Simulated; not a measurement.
# Sn4As2, PBE: a self-consistent calculation at fixed positions

Program: an electronic-structure code (development build), plane waves with its own PAW datasets. The cell is a crystal's, with a point defect. It was generated, and needn't be a real material.

## Input

Lengths are in Å, energies in eV and positions fractional. Keys for the starting density, mixing and convergence are left out.

```yaml
crystal:
  lattice:
    - [0.671757, -4.092793, 0.017425]
    - [-0.017397, 2.117344, -3.541588]
    - [12.297888, 0.041636, 0.084953]
  atoms:
    - { symbol: Sn, position: [0.703988, 0.878328, 0.429489] }
    - { symbol: Sn, position: [0.268978, 0.118469, 0.572154] }
    - { symbol: Sn, position: [0.399606, 0.681212, 0.86016] }
    - { symbol: Sn, position: [0.55949, 0.24989, 0.139841] }
    - { symbol: As, position: [0.154868, 0.577851, 0.285287] }
    - { symbol: As, position: [0.842187, 0.431084, 0.712147] }
kpoints:
  mp_grid: { grid: [5, 5, 2], shift: [0.0, 0.0, 0.0] }
magnetization:
  spin_polarized: false
scf:
  occupations: { method: fermi_dirac }
  lower_state_search: "off"
hamiltonian:
  pseudopotentials: { kind: paw }
  xc: pbe
basis:
  ecutwfc: 420
```

## Result

- Free energy: -33808.3974 eV per cell, -5634.7329 eV per atom (its zero depends on the PAW datasets)
- Energy extrapolated to zero smearing: -33808.3388 eV per cell
- Valence electrons: 86
- k-points at the start of the run: 26
- Spin: not polarised

Electrons near each atom are the smooth valence density's integral over a sphere (radii in Å: Sn 1.40, As 1.40). The spheres may overlap, only waves up to 11 Å⁻¹ are summed, and the values aren't ionic charges.

| Atom | Electrons |
|---|---|
| Sn 1 | 12.21 |
| Sn 2 | 12.22 |
| Sn 3 | 12.01 |
| Sn 4 | 12.02 |
| As 5 | 13.93 |
| As 6 | 13.93 |

Long-wave Fourier components of the smooth valence density, as its integral over the cell times exp(-iG·r), in electrons:

| h k l | d, Å | Re | Im |
|---|---|---|---|
| 0 0 1 | 12.098 | -13.7 | 0.07 |
| 0 0 2 | 6.049 | -13.5 | -0.54 |
| 0 0 3 | 4.033 | -6.93 | 0.44 |
| 1 -1 0 | 3.579 | -14.9 | 0.45 |
| 1 0 1 | 3.544 | -13.1 | 0.10 |
| 0 1 0 | 3.535 | -10.3 | -0.15 |
| 1 -1 1 | 3.525 | -3.60 | 2.03 |
| 1 0 0 | 3.508 | -7.35 | -2.25 |
| 0 1 1 | 3.474 | -8.34 | -3.77 |
| 1 -1 -1 | 3.345 | -11.2 | -2.22 |
| 0 1 -1 | 3.317 | -11.2 | 2.23 |
| 1 0 2 | 3.303 | -7.33 | 0.19 |
| 1 -1 2 | 3.219 | -9.36 | 1.59 |
| 1 0 -1 | 3.218 | -5.58 | -2.40 |

This state isn't known to be the ground state.
